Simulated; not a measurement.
# Mn2Ir2N3Cl3, a composed functional: a self-consistent calculation at fixed positions

Program: an electronic-structure code (development build), plane waves with its own PAW datasets. The cell is a stack of two films. It was generated, and needn't be a real material.

## Input

Lengths are in Å, energies in eV and positions fractional. Keys for the starting density, mixing and convergence are left out.

```yaml
crystal:
  lattice:
    - [3.723694, 1.6e-05, -0.000495]
    - [-1.6e-05, -3.828156, -7.0e-06]
    - [-0.002175, 3.0e-05, 16.364409]
  atoms:
    - { symbol: Mn, position: [0.280402, 0.822731, 0.049039] }
    - { symbol: Mn, position: [0.314431, 0.345185, 0.17365] }
    - { symbol: Ir, position: [0.769225, 0.838923, 0.162804] }
    - { symbol: Ir, position: [0.76592, 0.321376, 0.050952] }
    - { symbol: "N", position: [0.559169, 0.185542, 0.307681] }
    - { symbol: "N", position: [0.536878, 0.167413, 0.555728] }
    - { symbol: "N", position: [0.530938, 0.146716, 0.790588] }
    - { symbol: Cl, position: [0.062799, 0.683699, 0.437841] }
    - { symbol: Cl, position: [0.044467, 0.707673, 0.677311] }
    - { symbol: Cl, position: [0.006208, 0.713758, 0.932873] }
kpoints:
  mp_grid: { grid: [5, 5, 2], shift: [0.0, 0.5, 0.0] }
magnetization:
  spin_polarized: false
scf:
  occupations: { method: cold, width: 0.0152 }
  lower_state_search: "off"
hamiltonian:
  pseudopotentials: { kind: paw }
  xc: { exchange: rpw86, correlation: none }
basis:
  ecutwfc: 420
```

## Result

- Free energy: -35909.6496 eV per cell, -3590.9650 eV per atom (its zero depends on the PAW datasets)
- Energy extrapolated to zero smearing: -35909.6493 eV per cell
- Valence electrons: 100
- k-points at the start of the run: 26
- Spin: not polarised

Electrons near each atom are the smooth valence density's integral over a sphere (radii in Å: Mn 1.40, Ir 1.40, N 1.02, Cl 1.28). The spheres may overlap, only waves up to 11 Å⁻¹ are summed, and the values aren't ionic charges.

| Atom | Electrons |
|---|---|
| Mn 1 | 14.72 |
| Mn 2 | 14.38 |
| Ir 3 | 15.84 |
| Ir 4 | 15.88 |
| N 5 | 4.08 |
| N 6 | 3.91 |
| N 7 | 3.98 |
| Cl 8 | 5.80 |
| Cl 9 | 5.78 |
| Cl 10 | 6.17 |

Long-wave Fourier components of the smooth valence density, as its integral over the cell times exp(-iG·r), in electrons:

| h k l | d, Å | Re | Im |
|---|---|---|---|
| 0 0 1 | 16.364 | 37.0 | -28.8 |
| 0 0 2 | 8.182 | 9.57 | -36.3 |
| 0 0 3 | 5.455 | -7.41 | -20.0 |
| 0 0 4 | 4.091 | -2.64 | 1.01 |
| 0 1 0 | 3.828 | 1.32 | 3.31 |
| 0 1 -1 | 3.728 | 3.30 | 1.26 |
| 0 1 1 | 3.728 | -3.58 | 3.51 |
| 1 0 0 | 3.724 | -2.24 | 1.15 |
| 1 0 -1 | 3.631 | -1.81 | -3.57 |
| 1 0 1 | 3.631 | 1.11 | 7.72 |
| 0 1 -2 | 3.467 | -1.41 | 6.82 |
| 0 1 2 | 3.467 | -1.92 | 6.43 |
| 1 0 -2 | 3.390 | 5.64 | -4.61 |
| 1 0 2 | 3.389 | 8.13 | 3.10 |

This state isn't known to be the ground state.
